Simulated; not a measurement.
# Zn4Th, HSE06: a self-consistent calculation at fixed positions

Program: an electronic-structure code (development build), plane waves with its own PAW datasets. The cell matches entry 1539781 of the Crystallography Open Database, at 1.000 times its volume per atom.

## Input

Lengths are in Å, energies in eV and positions fractional. Keys for the starting density, mixing and convergence are left out.

```yaml
crystal:
  lattice:
    - [0.0, 4.273126, 0.0]
    - [4.273126, 0.0, 0.0]
    - [2.136563, 2.136563, -5.179653]
  atoms:
    - { symbol: Zn, position: [0.75, 0.25, 0.5] }
    - { symbol: Zn, position: [0.25, 0.75, 0.5] }
    - { symbol: Zn, position: [0.38, 0.38, 0.24] }
    - { symbol: Zn, position: [0.62, 0.62, 0.76] }
    - { symbol: Th, position: [0.0, 0.0, 0.0] }
kpoints:
  mp_grid: { grid: [3, 3, 2], shift: [0, 0, 0] }
magnetization:
  spin_polarized: false
scf:
  occupations: { method: gaussian, width: 0.0184 }
hamiltonian:
  pseudopotentials: { kind: paw }
  xc: hse06
basis:
  ecutwfc: 420
```

## Result

The hybrid ran on the mesh above. Its free energy and density were then corrected to a 5×5×4 mesh, by adding the change that a PBE run showed between the two meshes.

- Free energy: -26513.2730 eV per cell, -5302.6546 eV per atom (its zero depends on the PAW datasets)
- Valence electrons: 60
- k-points at the start of the run: 8
- Spin: not polarised

Electrons near each atom are the smooth valence density's integral over a sphere (radii in Å: Zn 1.40, Th 1.40). The spheres may overlap, only waves up to 11 Å⁻¹ are summed, and the values aren't ionic charges.

| Atom | Electrons |
|---|---|
| Zn 1 | 11.40 |
| Zn 2 | 11.40 |
| Zn 3 | 11.54 |
| Zn 4 | 11.54 |
| Th 5 | 8.33 |

Long-wave Fourier components of the smooth valence density, as its integral over the cell times exp(-iG·r), in electrons:

| h k l | d, Å | Re | Im |
|---|---|---|---|
| 0 0 1 | 5.180 | -11.8 | 0.00 |
| 0 1 0 | 3.950 | -8.22 | 0.00 |
| 0 1 1 | 3.950 | -8.22 | 0.00 |
| 1 0 0 | 3.950 | -8.22 | 0.00 |
| 1 0 1 | 3.950 | -8.22 | 0.00 |
| 1 1 1 | 3.022 | 3.61 | 0.00 |
| 1 -1 0 | 3.022 | 3.60 | 0.00 |
| 0 1 2 | 2.686 | 13.0 | 0.00 |
| 0 1 -1 | 2.686 | 13.0 | 0.00 |
| 1 0 2 | 2.686 | 13.0 | 0.00 |
| 1 0 -1 | 2.686 | 13.0 | 0.00 |
| 1 1 0 | 2.610 | 19.2 | 0.00 |
| 1 1 2 | 2.610 | 19.2 | 0.00 |
| 1 -1 1 | 2.610 | 19.2 | 0.00 |

This state isn't known to be the ground state.
